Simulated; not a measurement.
# SrFe2O4, r2SCAN: a self-consistent calculation at fixed positions

Program: an electronic-structure code (development build), plane waves with its own PAW datasets. The cell is a known structure type with other elements put in, at an estimated volume. It was generated, and needn't be a real material.

## Input

Lengths are in Å, energies in eV and positions fractional. Keys for the starting density, mixing and convergence are left out.

```yaml
crystal:
  lattice:
    - [3.52326468, 0.0, 0.0]
    - [-1.76163234, 3.05123902, 0.0]
    - [0.0, -2.03415603, 8.62913026]
  atoms:
    - { symbol: Sr, position: [0.0, 0.0, 0.0] }
    - { symbol: Fe, position: [0.21518, 0.43036, 0.64554] }
    - { symbol: Fe, position: [0.78482, 0.56964, 0.35446] }
    - { symbol: O, position: [0.1281, 0.2562, 0.3843] }
    - { symbol: O, position: [0.8719, 0.7438, 0.6157] }
    - { symbol: O, position: [0.2926, 0.5852, 0.8778] }
    - { symbol: O, position: [0.7074, 0.4148, 0.1222] }
kpoints:
  mp_grid: { grid: [6, 6, 2], shift: [0.0, 0.0, 0.5] }
magnetization:
  spin_polarized: false
scf:
  occupations: { method: fermi_dirac }
  lower_state_search: "off"
hamiltonian:
  pseudopotentials: { kind: paw }
  xc: r2scan
basis:
  ecutwfc: 500
```

## Result

- Free energy: -14797.9765 eV per cell, -2113.9966 eV per atom (its zero depends on the PAW datasets)
- Energy extrapolated to zero smearing: -14797.8254 eV per cell
- Valence electrons: 66
- k-points at the start of the run: 21
- Spin: not polarised

Electrons near each atom are the smooth valence density's integral over a sphere (radii in Å: Sr 1.40, Fe 1.40, O 0.95). The spheres may overlap, only waves up to 11 Å⁻¹ are summed, and the values aren't ionic charges.

| Atom | Electrons |
|---|---|
| Sr 1 | 8.46 |
| Fe 2 | 15.52 |
| Fe 3 | 15.52 |
| O 4 | 5.59 |
| O 5 | 5.59 |
| O 6 | 5.66 |
| O 7 | 5.66 |

Long-wave Fourier components of the smooth valence density, as its integral over the cell times exp(-iG·r), in electrons:

| h k l | d, Å | Re | Im |
|---|---|---|---|
| 0 0 1 | 8.629 | -9.79 | 0.00 |
| 0 0 2 | 4.315 | 1.51 | 0.00 |
| 1 0 0 | 3.030 | 13.6 | 0.00 |
| 1 -1 0 | 3.030 | 13.6 | 0.00 |
| 0 1 -1 | 3.030 | 13.6 | 0.00 |
| 1 0 -1 | 2.970 | -23.8 | 0.00 |
| 1 -1 1 | 2.970 | -23.8 | 0.00 |
| 0 1 0 | 2.970 | -23.8 | 0.00 |
| 0 0 3 | 2.876 | 23.7 | 0.00 |
| 1 0 1 | 2.760 | 13.8 | 0.00 |
| 1 -1 -1 | 2.760 | 13.8 | 0.00 |
| 0 1 -2 | 2.760 | 13.8 | 0.00 |
| 1 0 -2 | 2.629 | 9.40 | 0.00 |
| 1 -1 2 | 2.629 | 9.40 | 0.00 |

This state isn't known to be the ground state.
